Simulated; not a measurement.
# AlCu3, PBE: a self-consistent calculation at fixed positions

Program: an electronic-structure code (development build), plane waves with its own PAW datasets. The cell is a known structure type with other elements put in, at an estimated volume. It was generated, and needn't be a real material.

## Input

Lengths are in Å, energies in eV and positions fractional. Keys for the starting density, mixing and convergence are left out.

```yaml
crystal:
  lattice:
    - [0.0, 4.19580358, 0.0]
    - [4.19580358, 0.0, 0.0]
    - [2.09790179, 2.09790179, -4.06513095]
  atoms:
    - { symbol: Al, position: [0.0, 0.0, 0.0] }
    - { symbol: Cu, position: [0.5, 0.5, 0.0], spin: 1, spin_axis: [0.41686, 0.41686, -0.80775] }
    - { symbol: Cu, position: [0.25, 0.75, 0.5], spin: 1, spin_axis: [0.41686, 0.41686, -0.80775] }
    - { symbol: Cu, position: [0.75, 0.25, 0.5], spin: 1, spin_axis: [0.41686, 0.41686, -0.80775] }
kpoints:
  mp_grid: { grid: [5, 5, 5], shift: [0.0, 0.0, 0.0] }
magnetization:
  noncollinear: true
  spin_orbit: false
scf:
  occupations: { method: fermi_dirac }
hamiltonian:
  pseudopotentials: { kind: paw }
  xc: pbe
basis:
  ecutwfc: 420
```

## Result

- Free energy: -20411.8606 eV per cell, -5102.9652 eV per atom (its zero depends on the PAW datasets)
- Energy extrapolated to zero smearing: -20411.8293 eV per cell
- Valence electrons: 60
- k-points at the start of the run: 18
- Spin: spinor wavefunctions, with every site's spin moment under 0.01 μB

Electrons near each atom are the smooth valence density's integral over a sphere (radii in Å: Al 1.40, Cu 1.40). The spheres may overlap, only waves up to 11 Å⁻¹ are summed, and the values aren't ionic charges.

| Atom | Electrons |
|---|---|
| Al 1 | 1.67 |
| Cu 2 | 18.11 |
| Cu 3 | 18.13 |
| Cu 4 | 18.13 |

Long-wave Fourier components of the smooth valence density, as the integral over the cell of the density times exp(-iG·r), in electrons:

| h k l | d, Å | Re | Im |
|---|---|---|---|
| 0 0 1 | 4.065 | -15.1 | 0.00 |
| 0 1 0 | 3.729 | -14.9 | 0.00 |
| 0 1 1 | 3.729 | -14.9 | 0.00 |
| 1 0 0 | 3.729 | -14.9 | 0.00 |
| 1 0 1 | 3.729 | -14.9 | 0.00 |
| 1 1 1 | 2.967 | -14.1 | 0.00 |
| 1 -1 0 | 2.967 | -14.1 | 0.00 |
| 1 1 0 | 2.397 | 38.6 | 0.00 |
| 1 1 2 | 2.397 | 38.6 | 0.00 |
| 1 -1 1 | 2.397 | 38.6 | 0.00 |
| 1 -1 -1 | 2.397 | 38.6 | 0.00 |
| 0 1 2 | 2.276 | -12.5 | 0.00 |
| 0 1 -1 | 2.276 | -12.5 | 0.00 |
| 1 0 2 | 2.276 | -12.5 | 0.00 |

This state isn't known to be the ground state.
